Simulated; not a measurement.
# K2NaF6Mo, a composed functional: a self-consistent calculation at fixed positions

Program: an electronic-structure code (development build), plane waves with its own PAW datasets. The cell is a slab in vacuum. It was generated, and needn't be a real material.

## Input

Lengths are in Å, energies in eV and positions fractional. Keys for the starting density, mixing and convergence are left out.

```yaml
crystal:
  lattice:
    - [6.270005, 0.0, 0.0]
    - [3.336685, 5.338692, 0.0]
    - [0.0, 0.0, 14.313396]
  atoms:
    - { symbol: K, position: [0.310768, 0.290461, 0.041572] }
    - { symbol: K, position: [0.983533, 0.9558, 0.21716] }
    - { symbol: Na, position: [0.614028, 0.639539, 0.131797] }
    - { symbol: F, position: [0.485135, 0.451697, 0.224953] }
    - { symbol: F, position: [0.841514, 0.294968, 0.029712] }
    - { symbol: F, position: [0.790352, 0.769777, 0.036424] }
    - { symbol: F, position: [0.482241, 0.966097, 0.221696] }
    - { symbol: F, position: [0.266511, 0.793329, 0.036955] }
    - { symbol: F, position: [0.006958, 0.431324, 0.228947] }
    - { symbol: Mo, position: [0.291788, 0.312328, 0.301206] }
kpoints:
  mp_grid: { grid: [4, 4, 1], shift: [0.5, 0.5, 0.0] }
magnetization:
  spin_polarized: false
scf:
  occupations: { method: cold, width: 0.2973 }
  lower_state_search: "off"
hamiltonian:
  pseudopotentials: { kind: paw }
  xc: { exchange: r2scan, correlation: pbe }
basis:
  ecutwfc: 500
```

## Result

- Free energy: -14397.3087 eV per cell, -1439.7309 eV per atom (its zero depends on the PAW datasets)
- Energy extrapolated to zero smearing: -14397.3818 eV per cell
- Valence electrons: 83
- k-points at the start of the run: 8
- Spin: not polarised

Electrons near each atom are the smooth valence density's integral over a sphere (radii in Å: K 1.40, Na 1.40, F 0.96, Mo 1.40). The spheres may overlap, only waves up to 11 Å⁻¹ are summed, and the values aren't ionic charges.

| Atom | Electrons |
|---|---|
| K 1 | 7.78 |
| K 2 | 7.78 |
| Na 3 | 8.47 |
| F 4 | 6.71 |
| F 5 | 6.58 |
| F 6 | 6.61 |
| F 7 | 6.70 |
| F 8 | 6.60 |
| F 9 | 6.77 |
| Mo 10 | 12.61 |

Long-wave Fourier components of the smooth valence density, as the integral over the cell of the density times exp(-iG·r), in electrons:

| h k l | d, Å | Re | Im |
|---|---|---|---|
| 0 0 1 | 14.313 | 36.0 | -54.8 |
| 0 0 2 | 7.157 | -11.3 | -23.0 |
| 1 1 0 | 5.495 | -10.2 | -1.44 |
| 0 1 0 | 5.339 | -9.33 | -5.59 |
| 1 0 0 | 5.317 | -6.41 | -7.54 |
| 1 1 1 | 5.130 | 3.19 | 0.87 |
| 1 1 -1 | 5.130 | 0.85 | -16.9 |
| 0 1 1 | 5.002 | -8.55 | 14.2 |
| 0 1 -1 | 5.002 | 4.25 | 0.12 |
| 1 0 1 | 4.984 | -8.75 | 12.4 |
| 1 0 -1 | 4.984 | 6.80 | -0.77 |
| 0 0 3 | 4.771 | 10.3 | 7.59 |
| 1 1 2 | 4.359 | -4.52 | -10.1 |
| 1 1 -2 | 4.359 | 16.4 | -1.49 |

This state isn't known to be the ground state.
